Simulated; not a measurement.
# V2Br4Se4, PBE with spin-orbit coupling: a self-consistent calculation at fixed positions

Program: an electronic-structure code (development build), plane waves with its own PAW datasets. The cell is a known structure type with other elements put in, then strained and with its atoms displaced. It was generated, and needn't be a real material.

## Input

Lengths are in Å, energies in eV and positions fractional. Keys for the starting density, mixing and convergence are left out.

```yaml
crystal:
  lattice:
    - [6.479591, -0.091498, -0.027414]
    - [3.319983, -5.799026, 0.020055]
    - [2.587664, 0.001865, -6.709286]
  atoms:
    - { symbol: V, position: [0.060044, 0.769186, 0.036657] }
    - { symbol: V, position: [0.878141, 0.219666, 0.037956] }
    - { symbol: Br, position: [0.957963, 0.58656, 0.774338] }
    - { symbol: Br, position: [0.480507, 0.565086, 0.215968] }
    - { symbol: Br, position: [0.013811, 0.4318, 0.221822] }
    - { symbol: Br, position: [0.580243, 0.411695, 0.737887] }
    - { symbol: Se, position: [0.838155, 0.984569, 0.329066] }
    - { symbol: Se, position: [0.182497, 0.968948, 0.676451] }
    - { symbol: Se, position: [0.631628, 0.053827, 0.14398] }
    - { symbol: Se, position: [0.357646, 0.00683, 0.825629] }
kpoints:
  mp_grid: { grid: [4, 3, 3], shift: [0.5, 0.0, 0.5] }
magnetization:
  noncollinear: true
  spin_orbit: true
scf:
  occupations: { method: fermi_dirac, width: 0.0288 }
hamiltonian:
  pseudopotentials: { kind: paw_fr }
  xc: pbe
basis:
  ecutwfc: 420
```

## Result

- Free energy: -38837.0268 eV per cell, -3883.7027 eV per atom (its zero depends on the PAW datasets)
- Energy extrapolated to zero smearing: -38837.0237 eV per cell
- Valence electrons: 118
- k-points at the start of the run: 18
- Spin: spinor wavefunctions, with every site's spin moment under 0.01 μB

Electrons near each atom are the smooth valence density's integral over a sphere (radii in Å: V 1.40, Br 1.40, Se 1.40). The spheres may overlap, only waves up to 11 Å⁻¹ are summed, and the values aren't ionic charges.

| Atom | Electrons |
|---|---|
| V 1 | 12.25 |
| V 2 | 12.39 |
| Br 3 | 6.00 |
| Br 4 | 6.10 |
| Br 5 | 6.10 |
| Br 6 | 5.97 |
| Se 7 | 15.53 |
| Se 8 | 15.50 |
| Se 9 | 15.61 |
| Se 10 | 15.52 |

Long-wave Fourier components of the smooth valence density, as its integral over the cell times exp(-iG·r), in electrons:

| h k l | d, Å | Re | Im |
|---|---|---|---|
| 0 0 1 | 6.698 | 27.6 | -3.41 |
| 0 1 0 | 5.751 | 39.2 | -1.23 |
| 1 1 0 | 5.411 | 14.2 | 5.26 |
| 1 0 0 | 5.278 | 13.5 | 5.00 |
| 1 1 1 | 5.081 | 34.5 | -0.13 |
| 1 0 1 | 5.008 | 37.4 | -0.81 |
| 0 1 -1 | 4.389 | 7.17 | -5.46 |
| 0 1 1 | 4.338 | -1.04 | -2.28 |
| 1 1 -1 | 3.672 | -33.4 | 8.86 |
| 1 0 -1 | 3.615 | -29.3 | 8.82 |
| 1 1 2 | 3.373 | 10.2 | -4.19 |
| 1 0 2 | 3.363 | 13.0 | 2.89 |
| 0 0 2 | 3.349 | -19.9 | -11.6 |
| 1 2 0 | 3.281 | -7.42 | 3.08 |

A later search on this cell and these settings reached a state 2.1 meV per atom lower, so the state above isn't the ground state.
